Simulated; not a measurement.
# Sm3In, a composed functional: a self-consistent calculation at fixed positions

Program: an electronic-structure code (development build), plane waves with its own PAW datasets. The cell is a known structure type with other elements put in, at an estimated volume. It was generated, and needn't be a real material.

## Input

Lengths are in Å, energies in eV and positions fractional. Keys for the starting density, mixing and convergence are left out.

```yaml
crystal:
  lattice:
    - [5.495294, 0.0, 0.0]
    - [0.0, 5.495294, 0.0]
    - [0.0, 0.0, 5.495294]
  atoms:
    - { symbol: Sm, position: [0.0, 0.5, 0.5] }
    - { symbol: Sm, position: [0.5, 0.0, 0.5] }
    - { symbol: Sm, position: [0.5, 0.5, 0.0] }
    - { symbol: In, position: [0.0, 0.0, 0.0] }
kpoints:
  mp_grid: { grid: [4, 4, 4], shift: [0.0, 0.0, 0.0] }
magnetization:
  spin_polarized: false
scf:
  occupations: { method: fermi_dirac }
  lower_state_search: "off"
hamiltonian:
  pseudopotentials: { kind: paw }
  xc: { exchange: { rpw86: 0.68, rpbe: 0.32 }, correlation: pbesol }
basis:
  ecutwfc: 420
```

## Result

- Free energy: -30534.8362 eV per cell, -7633.7090 eV per atom (its zero depends on the PAW datasets)
- Energy extrapolated to zero smearing: -30533.9327 eV per cell
- Valence electrons: 61
- k-points at the start of the run: 10
- Spin: not polarised

Electrons near each atom are the smooth valence density's integral over a sphere (radii in Å: Sm 1.40, In 1.40). The spheres may overlap, only waves up to 11 Å⁻¹ are summed, and the values aren't ionic charges.

| Atom | Electrons |
|---|---|
| Sm 1 | 13.62 |
| Sm 2 | 13.62 |
| Sm 3 | 13.62 |
| In 4 | 11.35 |

Long-wave Fourier components of the smooth valence density, as its integral over the cell times exp(-iG·r), in electrons:

| h k l | d, Å | Re | Im |
|---|---|---|---|
| 0 0 1 | 5.495 | -1.97 | 0.00 |
| 0 1 0 | 5.495 | -1.97 | 0.00 |
| 1 0 0 | 5.495 | -1.97 | 0.00 |
| 0 1 1 | 3.886 | -1.34 | 0.00 |
| 0 1 -1 | 3.886 | -1.34 | 0.00 |
| 1 0 1 | 3.886 | -1.34 | 0.00 |
| 1 0 -1 | 3.886 | -1.34 | 0.00 |
| 1 1 0 | 3.886 | -1.34 | 0.00 |
| 1 -1 0 | 3.886 | -1.34 | 0.00 |
| 1 1 1 | 3.173 | 35.2 | 0.00 |
| 1 1 -1 | 3.173 | 35.2 | 0.00 |
| 1 -1 1 | 3.173 | 35.2 | 0.00 |
| 1 -1 -1 | 3.173 | 35.2 | 0.00 |
| 0 0 2 | 2.748 | 30.9 | 0.00 |

A later search on this cell and these settings reached a state 16 meV per atom lower, so the state above isn't the ground state.
